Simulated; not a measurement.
# Sr2F2Ni2P2, PBE with spin-orbit coupling: a self-consistent calculation at fixed positions

Program: an electronic-structure code (development build), plane waves with its own PAW datasets. The cell is a known structure type with other elements put in, at an estimated volume. It was generated, and needn't be a real material.

## Input

Lengths are in Å, energies in eV and positions fractional. Keys for the starting density, mixing and convergence are left out.

```yaml
crystal:
  lattice:
    - [3.969287, 0.0, 0.0]
    - [0.0, 3.969287, 0.0]
    - [0.0, 0.0, 8.872234]
  atoms:
    - { symbol: Sr, position: [0.25, 0.25, 0.3424] }
    - { symbol: Sr, position: [0.75, 0.75, 0.6576] }
    - { symbol: F, position: [0.25, 0.75, 0.5] }
    - { symbol: F, position: [0.75, 0.25, 0.5] }
    - { symbol: Ni, position: [0.25, 0.75, 0.0], spin: 2, spin_axis: [0.0, 0.0, 1.0] }
    - { symbol: Ni, position: [0.75, 0.25, 0.0], spin: 2, spin_axis: [0.0, 0.0, 1.0] }
    - { symbol: P, position: [0.75, 0.75, 0.1642] }
    - { symbol: P, position: [0.25, 0.25, 0.8358] }
kpoints:
  mp_grid: { grid: [5, 5, 2], shift: [0.5, 0.5, 0.5] }
magnetization:
  noncollinear: true
  spin_orbit: true
scf:
  occupations: { method: fermi_dirac }
hamiltonian:
  pseudopotentials: { kind: paw_fr }
  xc: pbe
basis:
  ecutwfc: 420
```

## Result

- Free energy: -21906.8947 eV per cell, -2738.3618 eV per atom (its zero depends on the PAW datasets)
- Energy extrapolated to zero smearing: -21906.7842 eV per cell
- Valence electrons: 80
- k-points at the start of the run: 6
- Spin: spinor wavefunctions
- Total spin moment of the cell: about (0.0, 0.0, 0.4) μB

Electrons near each atom are the smooth valence density's integral over a sphere (radii in Å: Sr 1.40, F 0.96, Ni 1.38, P 1.39). The spheres may overlap, only waves up to 11 Å⁻¹ are summed, and the values aren't ionic charges. The spin moments are the program's own, under a smooth weight round each atom that overlaps its neighbours', so an atom can show some of a neighbour's spin and they needn't add up to the total.

| Atom | Electrons | Spin moment (x, y, z), μB |
|---|---|---|
| Sr 1 | 8.11 | 0.00, 0.00, 0.00 |
| Sr 2 | 8.11 | 0.00, 0.00, 0.00 |
| F 3 | 6.75 | 0.00, 0.00, 0.00 |
| F 4 | 6.75 | 0.00, 0.00, 0.00 |
| Ni 5 | 17.46 | 0.00, 0.00, 0.14 |
| Ni 6 | 17.46 | 0.00, 0.00, 0.14 |
| P 7 | 4.48 | 0.00, 0.00, 0.02 |
| P 8 | 4.48 | 0.00, 0.00, 0.02 |

Long-wave Fourier components of the smooth valence density, as its integral over the cell times exp(-iG·r), in electrons:

| h k l | d, Å | Re | Im |
|---|---|---|---|
| 0 0 1 | 8.872 | 15.9 | 0.00 |
| 0 0 2 | 4.436 | 35.6 | 0.00 |
| 0 1 1 | 3.623 | -5.15 | 0.00 |
| 0 1 -1 | 3.623 | 5.15 | 0.00 |
| 1 0 1 | 3.623 | -5.15 | 0.00 |
| 1 0 -1 | 3.623 | 5.15 | 0.00 |
| 0 1 2 | 2.958 | 11.4 | 0.00 |
| 0 1 -2 | 2.958 | -11.4 | 0.00 |
| 1 0 2 | 2.958 | 11.4 | 0.00 |
| 1 0 -2 | 2.958 | -11.4 | 0.00 |
| 0 0 3 | 2.957 | 21.5 | 0.00 |
| 1 1 0 | 2.807 | 25.3 | 0.00 |
| 1 -1 0 | 2.807 | -25.3 | 0.00 |
| 1 1 1 | 2.676 | 18.3 | 0.00 |

This state isn't known to be the ground state.
